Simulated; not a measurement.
# K2Al2F7O, a composed functional: a self-consistent calculation at fixed positions

Program: an electronic-structure code (development build), plane waves with its own PAW datasets. The cell is a crystal's, with a point defect. It was generated, and needn't be a real material.

## Input

Lengths are in Å, energies in eV and positions fractional. Keys for the starting density, mixing and convergence are left out.

```yaml
crystal:
  lattice:
    - [5.090368, 0.017727, -0.007634]
    - [0.017727, 5.063692, -0.017403]
    - [-0.00932, -0.021248, 6.133543]
  atoms:
    - { symbol: K, position: [0.966666, 0.512743, 0.50583] }
    - { symbol: K, position: [0.487963, 0.000341, 0.487904] }
    - { symbol: Al, position: [0.016547, 0.001152, 0.994902] }
    - { symbol: Al, position: [0.513372, 0.523884, 0.010474] }
    - { symbol: F, position: [0.987942, 0.017611, 0.301406] }
    - { symbol: F, position: [0.524932, 0.486456, 0.738017] }
    - { symbol: F, position: [0.000159, 0.01769, 0.713918] }
    - { symbol: F, position: [0.528853, 0.529891, 0.275555] }
    - { symbol: F, position: [0.303041, 0.793899, 0.982505] }
    - { symbol: O, position: [0.215028, 0.303169, 0.020804] }
    - { symbol: F, position: [0.69832, 0.196185, 0.014189] }
    - { symbol: F, position: [0.805338, 0.660467, 0.008182] }
kpoints:
  mp_grid: { grid: [4, 4, 3], shift: [0.5, 0.0, 0.5] }
magnetization:
  spin_polarized: false
scf:
  occupations: { method: fermi_dirac }
  lower_state_search: "off"
hamiltonian:
  pseudopotentials: { kind: paw }
  xc: { exchange: r2scan, correlation: pbe }
total_charge: 2
basis:
  ecutwfc: 500
```

## Result

- Free energy: -10419.9676 eV per cell, -868.3306 eV per atom (its zero depends on the PAW datasets)
- Energy extrapolated to zero smearing: -10419.8015 eV per cell
- Valence electrons: 77
- k-points at the start of the run: 24
- Spin: not polarised

Electrons near each atom are the smooth valence density's integral over a sphere (radii in Å: K 1.40, Al 1.40, F 0.96, O 0.95). The spheres may overlap, only waves up to 11 Å⁻¹ are summed, and the values aren't ionic charges.

| Atom | Electrons |
|---|---|
| K 1 | 7.79 |
| K 2 | 7.78 |
| Al 3 | 4.01 |
| Al 4 | 6.28 |
| F 5 | 6.61 |
| F 6 | 6.68 |
| F 7 | 6.69 |
| F 8 | 6.74 |
| F 9 | 6.83 |
| O 10 | 5.37 |
| F 11 | 6.69 |
| F 12 | 6.79 |

Long-wave Fourier components of the smooth valence density, as its integral over the cell times exp(-iG·r), in electrons:

| h k l | d, Å | Re | Im |
|---|---|---|---|
| 0 0 1 | 6.133 | 8.66 | -1.02 |
| 1 0 0 | 5.090 | -0.84 | 4.47 |
| 0 1 0 | 5.064 | -1.24 | 0.54 |
| 1 0 -1 | 3.923 | -3.96 | -0.90 |
| 0 1 -1 | 3.918 | -3.28 | 0.70 |
| 1 0 1 | 3.911 | -1.29 | 0.36 |
| 0 1 1 | 3.892 | -2.93 | 0.39 |
| 1 1 0 | 3.602 | 12.1 | -5.44 |
| 1 -1 0 | 3.577 | 9.17 | -3.53 |
| 1 1 -1 | 3.116 | 6.72 | -0.76 |
| 1 1 1 | 3.097 | 5.62 | 2.62 |
| 1 -1 1 | 3.094 | 4.68 | -0.67 |
| 1 -1 -1 | 3.087 | 1.02 | 0.27 |
| 0 0 2 | 3.067 | 11.6 | 0.72 |

This state isn't known to be the ground state.
